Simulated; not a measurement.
# P2S2U2, BLYP: a self-consistent calculation at fixed positions

Program: an electronic-structure code (development build), plane waves with its own PAW datasets. The cell is a known structure type with other elements put in, at an estimated volume. It was generated, and needn't be a real material. It carries a charge of -2 e.

## Input

Lengths are in Å, energies in eV and positions fractional. Keys for the starting density, mixing and convergence are left out.

```yaml
crystal:
  lattice:
    - [3.85460988, 0.0, 0.0]
    - [0.0, 3.85460988, 0.0]
    - [0.0, 0.0, 7.98531611]
  atoms:
    - { symbol: P, position: [0.0, 0.0, 0.0] }
    - { symbol: P, position: [0.5, 0.5, 0.0] }
    - { symbol: S, position: [0.5, 0.0, 0.6435] }
    - { symbol: S, position: [0.0, 0.5, 0.3565] }
    - { symbol: U, position: [0.5, 0.0, 0.261] }
    - { symbol: U, position: [0.0, 0.5, 0.739] }
kpoints:
  mp_grid: { grid: [5, 5, 3], shift: [0.0, 0.0, 0.0] }
magnetization:
  spin_polarized: false
scf:
  occupations: { method: fermi_dirac }
  lower_state_search: "off"
hamiltonian:
  pseudopotentials: { kind: paw }
  xc: blyp
total_charge: -2
basis:
  ecutwfc: 420
```

## Result

- Free energy: -31555.9928 eV per cell, -5259.3321 eV per atom (its zero depends on the PAW datasets)
- Energy extrapolated to zero smearing: -31555.7328 eV per cell
- Valence electrons: 52
- k-points at the start of the run: 12
- Spin: not polarised

Electrons near each atom are the smooth valence density's integral over a sphere (radii in Å: P 1.39, S 1.32, U 1.40). The spheres may overlap, only waves up to 11 Å⁻¹ are summed, and the values aren't ionic charges.

| Atom | Electrons |
|---|---|
| P 1 | 4.87 |
| P 2 | 4.87 |
| S 3 | 5.64 |
| S 4 | 5.64 |
| U 5 | 11.22 |
| U 6 | 11.22 |

Long-wave Fourier components of the smooth valence density, as the integral over the cell of the density times exp(-iG·r), in electrons:

| h k l | d, Å | Re | Im |
|---|---|---|---|
| 0 0 1 | 7.985 | 0.47 | 0.00 |
| 0 0 2 | 3.993 | -12.1 | 0.00 |
| 0 1 1 | 3.471 | 0.00 | -8.54 |
| 0 1 -1 | 3.471 | 0.00 | 8.54 |
| 1 0 1 | 3.471 | 0.00 | 8.54 |
| 1 0 -1 | 3.471 | 0.00 | -8.54 |
| 0 1 2 | 2.773 | 0.00 | -3.39 |
| 0 1 -2 | 2.773 | 0.00 | 3.39 |
| 1 0 2 | 2.773 | 0.00 | 3.39 |
| 1 0 -2 | 2.773 | 0.00 | -3.39 |
| 1 1 0 | 2.726 | -10.8 | 0.00 |
| 1 -1 0 | 2.726 | -10.8 | 0.00 |
| 0 0 3 | 2.662 | 8.32 | 0.00 |
| 1 1 1 | 2.579 | 5.56 | 0.00 |

This state isn't known to be the ground state.
